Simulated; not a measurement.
# Si2Ir2Nd, PBE: a self-consistent calculation at fixed positions

Program: an electronic-structure code (development build), plane waves with its own PAW datasets. The cell is strained, with displaced atoms. It was generated, and needn't be a real material.

## Input

Lengths are in Å, energies in eV and positions fractional. Keys for the starting density, mixing and convergence are left out.

```yaml
crystal:
  lattice:
    - [0.025262, 4.189808, -0.026774]
    - [4.189392, 0.025262, 0.017307]
    - [2.085901, 2.14068, -5.134881]
  atoms:
    - { symbol: Si, position: [0.410854, 0.365027, 0.260255] }
    - { symbol: Si, position: [0.662226, 0.650341, 0.73743] }
    - { symbol: Ir, position: [0.742997, 0.257809, 0.502165] }
    - { symbol: Ir, position: [0.269309, 0.756283, 0.489132] }
    - { symbol: Nd, position: [0.998218, 0.988225, 0.006617] }
kpoints:
  mp_grid: { grid: [5, 5, 4], shift: [0.5, 0.5, 0.0] }
magnetization:
  spin_polarized: false
scf:
  occupations: { method: fermi_dirac }
  lower_state_search: "off"
hamiltonian:
  pseudopotentials: { kind: paw }
  xc: pbe
basis:
  ecutwfc: 420
```

## Result

- Free energy: -32476.4824 eV per cell, -6495.2965 eV per atom (its zero depends on the PAW datasets)
- Energy extrapolated to zero smearing: -32476.1761 eV per cell
- Valence electrons: 56
- k-points at the start of the run: 51
- Spin: not polarised

Electrons near each atom are the smooth valence density's integral over a sphere (radii in Å: Si 1.40, Ir 1.40, Nd 1.40). The spheres may overlap, only waves up to 11 Å⁻¹ are summed, and the values aren't ionic charges.

| Atom | Electrons |
|---|---|
| Si 1 | 3.93 |
| Si 2 | 3.81 |
| Ir 3 | 16.17 |
| Ir 4 | 16.16 |
| Nd 5 | 11.51 |

Long-wave Fourier components of the smooth valence density, as the integral over the cell of the density times exp(-iG·r), in electrons:

| h k l | d, Å | Re | Im |
|---|---|---|---|
| 0 0 1 | 5.130 | -17.9 | -1.21 |
| 1 0 1 | 3.896 | 7.22 | 0.30 |
| 0 1 0 | 3.890 | 6.13 | 0.76 |
| 0 1 1 | 3.867 | 6.94 | 0.38 |
| 1 0 0 | 3.861 | 3.97 | 0.79 |
| 1 1 1 | 2.980 | -11.4 | 0.77 |
| 1 -1 0 | 2.944 | -11.2 | -0.92 |
| 1 0 2 | 2.666 | 6.63 | -0.65 |
| 0 1 -1 | 2.660 | 6.01 | 0.63 |
| 0 1 2 | 2.638 | 4.96 | -0.10 |
| 1 0 -1 | 2.633 | 8.53 | -0.10 |
| 1 1 2 | 2.581 | 21.9 | -0.41 |
| 1 1 0 | 2.573 | 21.7 | -0.86 |
| 1 -1 1 | 2.570 | 21.6 | 0.09 |

This state isn't known to be the ground state. Spin polarisation was switched off, and a magnetic state may lie much lower.
